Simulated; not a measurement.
# Ga4Th2, a composed functional: a self-consistent calculation at fixed positions

Program: an electronic-structure code (development build), plane waves with its own PAW datasets. The cell is a known structure type with other elements put in, at an estimated volume. It was generated, and needn't be a real material.

## Input

Lengths are in Å, energies in eV and positions fractional. Keys for the starting density, mixing and convergence are left out.

```yaml
crystal:
  lattice:
    - [3.976453, 0.0, 0.0]
    - [0.0, 3.976453, 0.0]
    - [0.0, 0.0, 8.345102]
  atoms:
    - { symbol: Ga, position: [0.0, 0.0, 0.0] }
    - { symbol: Ga, position: [0.5, 0.5, 0.0] }
    - { symbol: Ga, position: [0.5, 0.0, 0.64] }
    - { symbol: Ga, position: [0.0, 0.5, 0.36] }
    - { symbol: Th, position: [0.5, 0.0, 0.28] }
    - { symbol: Th, position: [0.0, 0.5, 0.72] }
kpoints:
  mp_grid: { grid: [5, 5, 2], shift: [0.0, 0.0, 0.5] }
magnetization:
  spin_polarized: false
scf:
  occupations: { method: fermi_dirac }
  lower_state_search: "off"
hamiltonian:
  pseudopotentials: { kind: paw }
  xc: { exchange: r2scan, correlation: pbesol }
basis:
  ecutwfc: 500
```

## Result

- Free energy: -41702.0685 eV per cell, -6950.3448 eV per atom (its zero depends on the PAW datasets)
- Energy extrapolated to zero smearing: -41701.9789 eV per cell
- Valence electrons: 76
- k-points at the start of the run: 6
- Spin: not polarised

Electrons near each atom are the smooth valence density's integral over a sphere (radii in Å: Ga 1.40, Th 1.40). The spheres may overlap, only waves up to 11 Å⁻¹ are summed, and the values aren't ionic charges.

| Atom | Electrons |
|---|---|
| Ga 1 | 12.08 |
| Ga 2 | 12.08 |
| Ga 3 | 12.25 |
| Ga 4 | 12.25 |
| Th 5 | 8.64 |
| Th 6 | 8.64 |

Long-wave Fourier components of the smooth valence density, as its integral over the cell times exp(-iG·r), in electrons:

| h k l | d, Å | Re | Im |
|---|---|---|---|
| 0 0 1 | 8.345 | 5.08 | 0.00 |
| 0 0 2 | 4.173 | 5.24 | 0.00 |
| 0 1 1 | 3.590 | 0.00 | 5.17 |
| 0 1 -1 | 3.590 | 0.00 | -5.17 |
| 1 0 1 | 3.590 | 0.00 | -5.17 |
| 1 0 -1 | 3.590 | 0.00 | 5.17 |
| 0 1 2 | 2.879 | 0.00 | -14.9 |
| 0 1 -2 | 2.879 | 0.00 | 14.9 |
| 1 0 2 | 2.879 | 0.00 | 14.9 |
| 1 0 -2 | 2.879 | 0.00 | -14.9 |
| 1 1 0 | 2.812 | -6.33 | 0.00 |
| 1 -1 0 | 2.812 | -6.33 | 0.00 |
| 0 0 3 | 2.782 | 36.0 | 0.00 |
| 1 1 1 | 2.665 | 28.8 | 0.00 |

This state isn't known to be the ground state.
